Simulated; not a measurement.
# Se2TlNi2, PBE +U: a self-consistent calculation at fixed positions

Program: an electronic-structure code (development build), plane waves with its own PAW datasets. The cell is strained, with displaced atoms. It was generated, and needn't be a real material.

## Input

Lengths are in Å, energies in eV and positions fractional. Keys for the starting density, mixing and convergence are left out.

```yaml
crystal:
  lattice:
    - [-0.092095, 4.02797, -0.029887]
    - [4.008139, -0.092095, -0.086053]
    - [2.106456, 2.01949, -6.890397]
  atoms:
    - { symbol: Se, position: [0.330266, 0.394825, 0.274256] }
    - { symbol: Se, position: [0.634499, 0.616713, 0.734222] }
    - { symbol: Tl, position: [0.050383, 0.991071, 0.990642] }
    - { symbol: Ni, position: [0.753987, 0.288814, 0.480973], spin: 2, spin_axis: [-0.27176, -0.06705, -0.96003] }
    - { symbol: Ni, position: [0.253074, 0.784292, 0.486703], spin: 2, spin_axis: [0.04791, -0.77693, -0.62776] }
kpoints:
  mp_grid: { grid: [5, 5, 3], shift: [0.0, 0.5, 0.0] }
magnetization:
  noncollinear: true
  spin_orbit: false
scf:
  occupations: { method: cold, width: 0.1296 }
hamiltonian:
  pseudopotentials: { kind: paw }
  xc: pbe
  hubbard:
    sites: [{ species: Ni, l: d, u_eff: 4.56 }]
    projectors: all-electron-ortho-atomic
basis:
  ecutwfc: 420
```

## Result

- Free energy: -34059.2233 eV per cell, -6811.8447 eV per atom (its zero depends on the PAW datasets)
- Energy extrapolated to zero smearing: -34059.2232 eV per cell
- Valence electrons: 81
- k-points at the start of the run: 75
- Spin: spinor wavefunctions
- Total spin moment of the cell: about (0.0, 0.0, 0.0) μB

Electrons near each atom are the smooth valence density's integral over a sphere (radii in Å: Se 1.40, Tl 1.40, Ni 1.38). The spheres may overlap, only waves up to 11 Å⁻¹ are summed, and the values aren't ionic charges. The spin moments are the program's own, under a smooth weight round each atom that overlaps its neighbours', so an atom can show some of a neighbour's spin and they needn't add up to the total.

| Atom | Electrons | Spin moment (x, y, z), μB |
|---|---|---|
| Se 1 | 15.08 | 0.00, 0.00, 0.00 |
| Se 2 | 14.97 | 0.00, 0.00, 0.00 |
| Tl 3 | 11.15 | 0.00, 0.00, 0.00 |
| Ni 4 | 17.34 | -0.39, 0.74, -0.54 |
| Ni 5 | 17.31 | 0.40, -0.75, 0.55 |

Eigenvalues of the Hubbard occupation matrices (spin and orbital together):

- Ni 4 3d: 0.07 0.87 0.95 0.97 0.97 0.98 0.98 0.98 0.99 0.99
- Ni 5 3d: 0.09 0.84 0.96 0.97 0.97 0.98 0.98 0.98 0.99 0.99

Long-wave Fourier components of the smooth valence density, as the integral over the cell of the density times exp(-iG·r), in electrons:

| h k l | d, Å | Re | Im |
|---|---|---|---|
| 0 0 1 | 6.827 | -26.1 | -2.63 |
| 0 1 1 | 3.887 | -5.06 | 1.87 |
| 1 0 1 | 3.877 | -9.63 | -3.70 |
| 1 0 0 | 3.843 | -6.03 | -4.29 |
| 0 1 0 | 3.796 | -10.9 | 1.21 |
| 0 0 2 | 3.413 | 13.1 | 7.88 |
| 0 1 2 | 3.073 | 27.4 | -0.57 |
| 1 0 2 | 3.040 | 22.7 | -0.56 |
| 1 0 -1 | 2.990 | 24.8 | 0.29 |
| 0 1 -1 | 2.942 | 23.3 | -0.36 |
| 1 -1 0 | 2.906 | 0.42 | -4.91 |
| 1 1 1 | 2.774 | 0.93 | 3.59 |
| 1 -1 -1 | 2.693 | 23.7 | -1.14 |
| 1 -1 1 | 2.655 | 32.6 | 6.23 |

This state isn't known to be the ground state.
